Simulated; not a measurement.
# Mo4S8Ga, PBE: a self-consistent calculation at fixed positions

Program: an electronic-structure code (development build), plane waves with its own PAW datasets. The cell matches entry 1008242 of the Crystallography Open Database, at 0.978 times its volume per atom.

## Input

Lengths are in Å, energies in eV and positions fractional. Keys for the starting density, mixing and convergence are left out.

```yaml
crystal:
  lattice:
    - [0.0, 4.833844, 4.833844]
    - [4.833844, 0.0, 4.833844]
    - [4.833844, 4.833844, 0.0]
  atoms:
    - { symbol: Mo, position: [0.3974, 0.3974, 0.3974] }
    - { symbol: Mo, position: [0.8078, 0.3974, 0.3974] }
    - { symbol: Mo, position: [0.3974, 0.3974, 0.8078] }
    - { symbol: Mo, position: [0.3974, 0.8078, 0.3974] }
    - { symbol: S, position: [0.6343, 0.6343, 0.6343] }
    - { symbol: S, position: [0.0971, 0.6343, 0.6343] }
    - { symbol: S, position: [0.6343, 0.6343, 0.0971] }
    - { symbol: S, position: [0.6343, 0.0971, 0.6343] }
    - { symbol: S, position: [0.135, 0.135, 0.135] }
    - { symbol: S, position: [0.595, 0.135, 0.135] }
    - { symbol: S, position: [0.135, 0.135, 0.595] }
    - { symbol: S, position: [0.135, 0.595, 0.135] }
    - { symbol: Ga, position: [0.0, 0.0, 0.0] }
kpoints:
  mp_grid: { grid: [3, 3, 3], shift: [0.0, 0.0, 0.0] }
magnetization:
  spin_polarized: false
scf:
  occupations: { method: fermi_dirac }
  lower_state_search: "off"
hamiltonian:
  pseudopotentials: { kind: paw }
  xc: pbe
basis:
  ecutwfc: 420
```

## Result

- Free energy: -30833.8211 eV per cell, -2371.8324 eV per atom (its zero depends on the PAW datasets)
- Energy extrapolated to zero smearing: -30833.7076 eV per cell
- Valence electrons: 117
- k-points at the start of the run: 4
- Spin: not polarised

Electrons near each atom are the smooth valence density's integral over a sphere (radii in Å: Mo 1.40, S 1.32, Ga 1.40). The spheres may overlap, only waves up to 11 Å⁻¹ are summed, and the values aren't ionic charges.

| Atom | Electrons |
|---|---|
| Mo 1 | 12.99 |
| Mo 2 | 12.99 |
| Mo 3 | 12.99 |
| Mo 4 | 12.99 |
| S 5 | 5.61 |
| S 6 | 5.61 |
| S 7 | 5.61 |
| S 8 | 5.61 |
| S 9 | 5.48 |
| S 10 | 5.48 |
| S 11 | 5.48 |
| S 12 | 5.48 |
| Ga 13 | 12.41 |

Long-wave Fourier components of the smooth valence density, as its integral over the cell times exp(-iG·r), in electrons:

| h k l | d, Å | Re | Im |
|---|---|---|---|
| 0 0 1 | 5.582 | -12.4 | -10.1 |
| 0 1 0 | 5.582 | -12.4 | -10.1 |
| 1 0 0 | 5.582 | -12.4 | -10.1 |
| 1 1 1 | 5.582 | -12.4 | 10.1 |
| 0 1 1 | 4.834 | 18.9 | 0.00 |
| 1 0 1 | 4.834 | 18.9 | 0.00 |
| 1 1 0 | 4.834 | 18.9 | 0.00 |
| 0 1 -1 | 3.418 | 12.7 | 0.00 |
| 1 0 -1 | 3.418 | 12.7 | 0.00 |
| 1 1 2 | 3.418 | 12.7 | 0.00 |
| 1 2 1 | 3.418 | 12.7 | 0.00 |
| 1 -1 0 | 3.418 | 12.7 | 0.00 |
| 2 1 1 | 3.418 | 12.7 | 0.00 |
| 0 1 2 | 2.915 | 15.6 | -10.1 |

This state isn't known to be the ground state.
